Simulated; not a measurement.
# ZrB12, r2SCAN: a self-consistent calculation at fixed positions

Program: an electronic-structure code (development build), plane waves with its own PAW datasets. The cell matches entry 8100740 of the Crystallography Open Database, at 0.962 times its volume per atom.

## Input

Lengths are in Å, energies in eV and positions fractional. Keys for the starting density, mixing and convergence are left out.

```yaml
crystal:
  lattice:
    - [0.0, 3.6545186, 3.6545186]
    - [3.6545186, 0.0, 3.6545186]
    - [3.6545186, 3.6545186, 0.0]
  atoms:
    - { symbol: Zr, position: [0.0, 0.0, 0.0] }
    - { symbol: B, position: [0.83964, 0.5, 0.5] }
    - { symbol: B, position: [0.83964, 0.5, 0.16036] }
    - { symbol: B, position: [0.5, 0.83964, 0.16036] }
    - { symbol: B, position: [0.5, 0.83964, 0.5] }
    - { symbol: B, position: [0.16036, 0.5, 0.5] }
    - { symbol: B, position: [0.5, 0.16036, 0.5] }
    - { symbol: B, position: [0.5, 0.16036, 0.83964] }
    - { symbol: B, position: [0.16036, 0.5, 0.83964] }
    - { symbol: B, position: [0.16036, 0.83964, 0.5] }
    - { symbol: B, position: [0.5, 0.5, 0.83964] }
    - { symbol: B, position: [0.5, 0.5, 0.16036] }
    - { symbol: B, position: [0.83964, 0.16036, 0.5] }
kpoints:
  mp_grid: { grid: [4, 4, 4], shift: [0.0, 0.0, 0.0] }
magnetization:
  spin_polarized: false
scf:
  occupations: { method: methfessel_paxton, width: 0.0185 }
  lower_state_search: "off"
hamiltonian:
  pseudopotentials: { kind: paw }
  xc: r2scan
basis:
  ecutwfc: 500
```

## Result

- Free energy: -6076.5878 eV per cell, -467.4298 eV per atom (its zero depends on the PAW datasets)
- Energy extrapolated to zero smearing: -6076.5876 eV per cell
- Valence electrons: 48
- k-points at the start of the run: 8
- Spin: not polarised

Electrons near each atom are the smooth valence density's integral over a sphere (radii in Å: Zr 1.40, B 1.15). The spheres may overlap, only waves up to 11 Å⁻¹ are summed, and the values aren't ionic charges.

| Atom | Electrons |
|---|---|
| Zr 1 | 10.01 |
| B 2 | 3.63 |
| B 3 | 3.63 |
| B 4 | 3.63 |
| B 5 | 3.63 |
| B 6 | 3.63 |
| B 7 | 3.63 |
| B 8 | 3.63 |
| B 9 | 3.63 |
| B 10 | 3.63 |
| B 11 | 3.63 |
| B 12 | 3.63 |
| B 13 | 3.63 |

Long-wave Fourier components of the smooth valence density, as its integral over the cell times exp(-iG·r), in electrons:

| h k l | d, Å | Re | Im |
|---|---|---|---|
| 0 0 1 | 4.220 | 2.33 | 0.00 |
| 0 1 0 | 4.220 | 2.33 | 0.00 |
| 1 0 0 | 4.220 | 2.33 | 0.00 |
| 1 1 1 | 4.220 | 2.33 | 0.00 |
| 0 1 1 | 3.655 | 6.54 | 0.00 |
| 1 0 1 | 3.655 | 6.54 | 0.00 |
| 1 1 0 | 3.655 | 6.54 | 0.00 |
| 0 1 -1 | 2.584 | 1.30 | 0.00 |
| 1 0 -1 | 2.584 | 1.30 | 0.00 |
| 1 1 2 | 2.584 | 1.30 | 0.00 |
| 1 2 1 | 2.584 | 1.30 | 0.00 |
| 1 -1 0 | 2.584 | 1.30 | 0.00 |
| 2 1 1 | 2.584 | 1.30 | 0.00 |
| 0 1 2 | 2.204 | 5.96 | 0.00 |

This state isn't known to be the ground state.
